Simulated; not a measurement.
# O6RuKBaTb, r2SCAN: a self-consistent calculation at fixed positions

Program: an electronic-structure code (development build), plane waves with its own PAW datasets. The cell is a crystal's, with a point defect. It was generated, and needn't be a real material.

## Input

Lengths are in Å, energies in eV and positions fractional. Keys for the starting density, mixing and convergence are left out.

```yaml
crystal:
  lattice:
    - [-0.040442, 4.239552, 4.310596]
    - [4.038694, 0.262963, 4.007191]
    - [4.125183, 4.022637, 0.176474]
  atoms:
    - { symbol: O, position: [0.765354, 0.213094, 0.269624] }
    - { symbol: O, position: [0.234034, 0.764055, 0.230469] }
    - { symbol: O, position: [0.244004, 0.808366, 0.715147] }
    - { symbol: O, position: [0.779958, 0.206403, 0.770509] }
    - { symbol: O, position: [0.242744, 0.250377, 0.748672] }
    - { symbol: O, position: [0.773134, 0.768954, 0.27805] }
    - { symbol: Ru, position: [0.03207, 0.020628, 0.957076] }
    - { symbol: K, position: [0.240603, 0.237734, 0.273194] }
    - { symbol: Ba, position: [0.747673, 0.754979, 0.754037] }
    - { symbol: Tb, position: [0.50627, 0.527462, 0.494853] }
kpoints:
  mp_grid: { grid: [4, 4, 4], shift: [0.0, 0.5, 0.5] }
magnetization:
  spin_polarized: false
scf:
  occupations: { method: fermi_dirac }
  lower_state_search: standard
hamiltonian:
  pseudopotentials: { kind: paw }
  xc: r2scan
basis:
  ecutwfc: 500
```

## Result

- Free energy: -26765.4276 eV per cell, -2676.5428 eV per atom (its zero depends on the PAW datasets)
- Energy extrapolated to zero smearing: -26765.3245 eV per cell
- Valence electrons: 90
- k-points at the start of the run: 32
- Spin: not polarised

Electrons near each atom are the smooth valence density's integral over a sphere (radii in Å: O 0.95, Ru 1.40, K 1.40, Ba 1.40, Tb 1.40). The spheres may overlap, only waves up to 11 Å⁻¹ are summed, and the values aren't ionic charges.

| Atom | Electrons |
|---|---|
| O 1 | 5.68 |
| O 2 | 5.73 |
| O 3 | 5.81 |
| O 4 | 5.78 |
| O 5 | 5.78 |
| O 6 | 5.70 |
| Ru 7 | 16.34 |
| K 8 | 7.96 |
| Ba 9 | 7.43 |
| Tb 10 | 17.29 |

Long-wave Fourier components of the smooth valence density, as its integral over the cell times exp(-iG·r), in electrons:

| h k l | d, Å | Re | Im |
|---|---|---|---|
| 1 0 0 | 4.897 | 0.93 | -2.55 |
| 1 1 1 | 4.835 | 1.80 | 2.03 |
| 0 0 1 | 4.554 | -5.27 | 1.88 |
| 0 1 0 | 4.427 | 3.99 | 0.10 |
| 0 1 1 | 4.100 | 23.8 | 0.06 |
| 1 1 0 | 4.047 | 23.3 | -6.81 |
| 1 0 1 | 3.978 | 24.1 | 0.56 |
| 2 1 1 | 3.022 | 20.9 | -3.48 |
| 1 0 -1 | 2.928 | 18.7 | -3.85 |
| 1 1 2 | 2.876 | 18.5 | -3.41 |
| 1 2 1 | 2.835 | 19.3 | -1.16 |
| 1 -1 0 | 2.835 | 20.0 | 1.79 |
| 0 1 -1 | 2.682 | 16.3 | -6.29 |
| 2 1 0 | 2.544 | -6.07 | 0.57 |

This state isn't known to be the ground state.
